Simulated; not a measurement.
# TbCo2Al9, a composed functional: a self-consistent calculation at fixed positions

Program: an electronic-structure code (development build), plane waves with its own PAW datasets. The cell is a known structure type with other elements put in, then strained and with its atoms displaced. It was generated, and needn't be a real material.

## Input

Lengths are in Å, energies in eV and positions fractional. Keys for the starting density, mixing and convergence are left out.

```yaml
crystal:
  lattice:
    - [7.605818, 0.000499, -0.000321]
    - [-3.802477, 6.581687, -0.001524]
    - [-0.000159, -0.000964, 3.764295]
  atoms:
    - { symbol: Tb, position: [0.967235, 0.994505, 0.029586] }
    - { symbol: Co, position: [0.338165, 0.65256, 0.969229] }
    - { symbol: Co, position: [0.640066, 0.320802, 0.023937] }
    - { symbol: Al, position: [0.503068, 0.986489, 0.965296] }
    - { symbol: Al, position: [0.50592, 0.525678, 0.939913] }
    - { symbol: Al, position: [0.04382, 0.504353, 0.975796] }
    - { symbol: Al, position: [0.268012, 0.476278, 0.424854] }
    - { symbol: Al, position: [0.795813, 0.228067, 0.483221] }
    - { symbol: Al, position: [0.540202, 0.764256, 0.550853] }
    - { symbol: Al, position: [0.853354, 0.61687, 0.476999] }
    - { symbol: Al, position: [0.204343, 0.765744, 0.426111] }
    - { symbol: Al, position: [0.380074, 0.186766, 0.508163] }
kpoints:
  mp_grid: { grid: [3, 3, 5], shift: [0.0, 0.5, 0.0] }
magnetization:
  spin_polarized: false
scf:
  occupations: { method: fermi_dirac, width: 0.0142 }
  lower_state_search: "off"
hamiltonian:
  pseudopotentials: { kind: paw }
  xc:
    exchange: { pbe: { weight: 1.0, kappa: 1.292, mu: 0.177 } }
    correlation: pbesol
basis:
  ecutwfc: 420
```

## Result

- Free energy: -24949.0028 eV per cell, -2079.0836 eV per atom (its zero depends on the PAW datasets)
- Energy extrapolated to zero smearing: -24948.9854 eV per cell
- Valence electrons: 80
- k-points at the start of the run: 23
- Spin: not polarised

Electrons near each atom are the smooth valence density's integral over a sphere (radii in Å: Tb 1.40, Co 1.39, Al 1.40). The spheres may overlap, only waves up to 11 Å⁻¹ are summed, and the values aren't ionic charges.

| Atom | Electrons |
|---|---|
| Tb 1 | 16.85 |
| Co 2 | 18.36 |
| Co 3 | 17.10 |
| Al 4 | 2.65 |
| Al 5 | 3.18 |
| Al 6 | 3.07 |
| Al 7 | 3.11 |
| Al 8 | 2.24 |
| Al 9 | 3.07 |
| Al 10 | 2.24 |
| Al 11 | 2.68 |
| Al 12 | 2.18 |

Long-wave Fourier components of the smooth valence density, as its integral over the cell times exp(-iG·r), in electrons:

| h k l | d, Å | Re | Im |
|---|---|---|---|
| 1 0 0 | 6.586 | -5.82 | 0.27 |
| 1 -1 0 | 6.585 | -0.74 | 4.25 |
| 0 1 0 | 6.582 | -3.68 | 1.17 |
| 2 -1 0 | 3.803 | 38.4 | 5.29 |
| 1 1 0 | 3.801 | 39.7 | 8.03 |
| 1 -2 0 | 3.801 | 40.2 | -1.66 |
| 0 0 1 | 3.764 | 37.8 | -1.98 |
| 2 0 0 | 3.293 | 3.70 | 4.73 |
| 2 -2 0 | 3.293 | -5.58 | 4.38 |
| 0 2 0 | 3.291 | -0.19 | -2.66 |
| 1 0 -1 | 3.269 | -7.29 | 4.79 |
| 0 1 -1 | 3.268 | 2.78 | 1.80 |
| 1 -1 1 | 3.268 | -2.75 | 0.50 |
| 1 -1 -1 | 3.268 | 5.18 | 4.62 |

This state isn't known to be the ground state.
